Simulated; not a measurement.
# Se4Y4O4, PBE with spin-orbit coupling: a self-consistent calculation at fixed positions

Program: an electronic-structure code (development build), plane waves with its own PAW datasets. The cell is a known structure type with other elements put in, at an estimated volume. It was generated, and needn't be a real material.

## Input

Lengths are in Å, energies in eV and positions fractional. Keys for the starting density, mixing and convergence are left out.

```yaml
crystal:
  lattice:
    - [9.844405, 0.0, 0.0]
    - [0.0, 6.270941, 0.0]
    - [0.0, 0.0, 4.052176]
  atoms:
    - { symbol: Se, position: [0.4216, 0.2332, 0.25] }
    - { symbol: Se, position: [0.5784, 0.7668, 0.75] }
    - { symbol: Se, position: [0.9216, 0.2668, 0.25] }
    - { symbol: Se, position: [0.0784, 0.7332, 0.75] }
    - { symbol: "Y", position: [0.1647, 0.0328, 0.25] }
    - { symbol: "Y", position: [0.8353, 0.9672, 0.75] }
    - { symbol: "Y", position: [0.6647, 0.4672, 0.25] }
    - { symbol: "Y", position: [0.3353, 0.5328, 0.75] }
    - { symbol: O, position: [0.469, 0.096, 0.75] }
    - { symbol: O, position: [0.531, 0.904, 0.25] }
    - { symbol: O, position: [0.969, 0.404, 0.75] }
    - { symbol: O, position: [0.031, 0.596, 0.25] }
kpoints:
  mp_grid: { grid: [2, 3, 5], shift: [0.5, 0.5, 0.0] }
magnetization:
  noncollinear: true
  spin_orbit: true
scf:
  occupations: { method: methfessel_paxton, width: 0.0142 }
hamiltonian:
  pseudopotentials: { kind: paw_fr }
  xc: pbe
basis:
  ecutwfc: 420
```

## Result

- Free energy: -39539.1066 eV per cell, -3294.9255 eV per atom (its zero depends on the PAW datasets)
- Energy extrapolated to zero smearing: -39539.1066 eV per cell
- Valence electrons: 132
- k-points at the start of the run: 6
- Spin: spinor wavefunctions, with every site's spin moment under 0.01 μB

Electrons near each atom are the smooth valence density's integral over a sphere (radii in Å: Se 1.40, Y 1.40, O 0.95). The spheres may overlap, only waves up to 11 Å⁻¹ are summed, and the values aren't ionic charges.

| Atom | Electrons |
|---|---|
| Se 1 | 15.09 |
| Se 2 | 15.09 |
| Se 3 | 15.09 |
| Se 4 | 15.09 |
| Y 5 | 8.83 |
| Y 6 | 8.83 |
| Y 7 | 8.83 |
| Y 8 | 8.83 |
| O 9 | 5.42 |
| O 10 | 5.42 |
| O 11 | 5.42 |
| O 12 | 5.42 |

Long-wave Fourier components of the smooth valence density, as its integral over the cell times exp(-iG·r), in electrons:

| h k l | d, Å | Re | Im |
|---|---|---|---|
| 1 1 0 | 5.289 | -6.45 | 0.00 |
| 1 -1 0 | 5.289 | -6.45 | 0.00 |
| 2 0 0 | 4.922 | 35.2 | 0.00 |
| 2 1 0 | 3.872 | 41.1 | 0.00 |
| 2 -1 0 | 3.872 | -41.1 | 0.00 |
| 0 1 1 | 3.403 | -40.7 | 0.00 |
| 0 1 -1 | 3.403 | 40.7 | 0.00 |
| 1 1 1 | 3.217 | -18.1 | 0.00 |
| 1 1 -1 | 3.217 | 18.1 | 0.00 |
| 1 -1 1 | 3.217 | -18.1 | 0.00 |
| 1 -1 -1 | 3.217 | 18.1 | 0.00 |
| 0 2 0 | 3.135 | -17.1 | 0.00 |
| 2 0 1 | 3.128 | 11.1 | 0.00 |
| 2 0 -1 | 3.128 | -11.1 | 0.00 |

This state isn't known to be the ground state.
